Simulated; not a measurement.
# NaPb2Sb2, a composed functional: a self-consistent calculation at fixed positions

Program: an electronic-structure code (development build), plane waves with its own PAW datasets. The cell is a known structure type with other elements put in, then strained and with its atoms displaced. It was generated, and needn't be a real material.

## Input

Lengths are in Å, energies in eV and positions fractional. Keys for the starting density, mixing and convergence are left out.

```yaml
crystal:
  lattice:
    - [2.423564, 4.019138, -0.084197]
    - [-2.305279, 3.950846, -0.150985]
    - [0.110939, -0.225545, 7.937342]
  atoms:
    - { symbol: Na, position: [0.055104, 0.969622, 0.9783] }
    - { symbol: Pb, position: [0.320533, 0.330285, 0.634027] }
    - { symbol: Pb, position: [0.732066, 0.62938, 0.385674] }
    - { symbol: Sb, position: [0.347168, 0.375123, 0.25262] }
    - { symbol: Sb, position: [0.642057, 0.702791, 0.738719] }
kpoints:
  mp_grid: { grid: [5, 5, 3], shift: [0.5, 0.5, 0.5] }
magnetization:
  spin_polarized: false
scf:
  occupations: { method: cold, width: 0.099 }
  lower_state_search: "off"
hamiltonian:
  pseudopotentials: { kind: paw }
  xc: { exchange: r2scan, correlation: pbesol }
basis:
  ecutwfc: 500
```

## Result

- Free energy: -38376.9528 eV per cell, -7675.3906 eV per atom (its zero depends on the PAW datasets)
- Energy extrapolated to zero smearing: -38376.9527 eV per cell
- Valence electrons: 67
- k-points at the start of the run: 38
- Spin: not polarised

Electrons near each atom are the smooth valence density's integral over a sphere (radii in Å: Na 1.40, Pb 1.40, Sb 1.40). The spheres may overlap, only waves up to 11 Å⁻¹ are summed, and the values aren't ionic charges.

| Atom | Electrons |
|---|---|
| Na 1 | 8.20 |
| Pb 2 | 12.20 |
| Pb 3 | 12.20 |
| Sb 4 | 13.22 |
| Sb 5 | 13.32 |

Long-wave Fourier components of the smooth valence density, as its integral over the cell times exp(-iG·r), in electrons:

| h k l | d, Å | Re | Im |
|---|---|---|---|
| 0 0 1 | 7.925 | -10.7 | 2.19 |
| 1 0 0 | 4.119 | -11.7 | -2.11 |
| 0 1 0 | 4.010 | -14.9 | 2.76 |
| 1 1 0 | 3.979 | -12.5 | 1.05 |
| 0 0 2 | 3.962 | -14.4 | 0.78 |
| 1 0 -1 | 3.662 | 14.8 | -2.31 |
| 0 1 -1 | 3.659 | 22.0 | -4.95 |
| 1 0 1 | 3.648 | 6.17 | -5.93 |
| 1 1 -1 | 3.642 | 6.28 | 2.75 |
| 0 1 1 | 3.502 | 7.36 | 6.91 |
| 1 1 1 | 3.475 | 23.5 | -3.38 |
| 0 1 -2 | 2.898 | 25.0 | 0.07 |
| 1 1 -2 | 2.893 | 2.04 | -5.74 |
| 1 0 -2 | 2.862 | 27.9 | -4.54 |

This state isn't known to be the ground state.
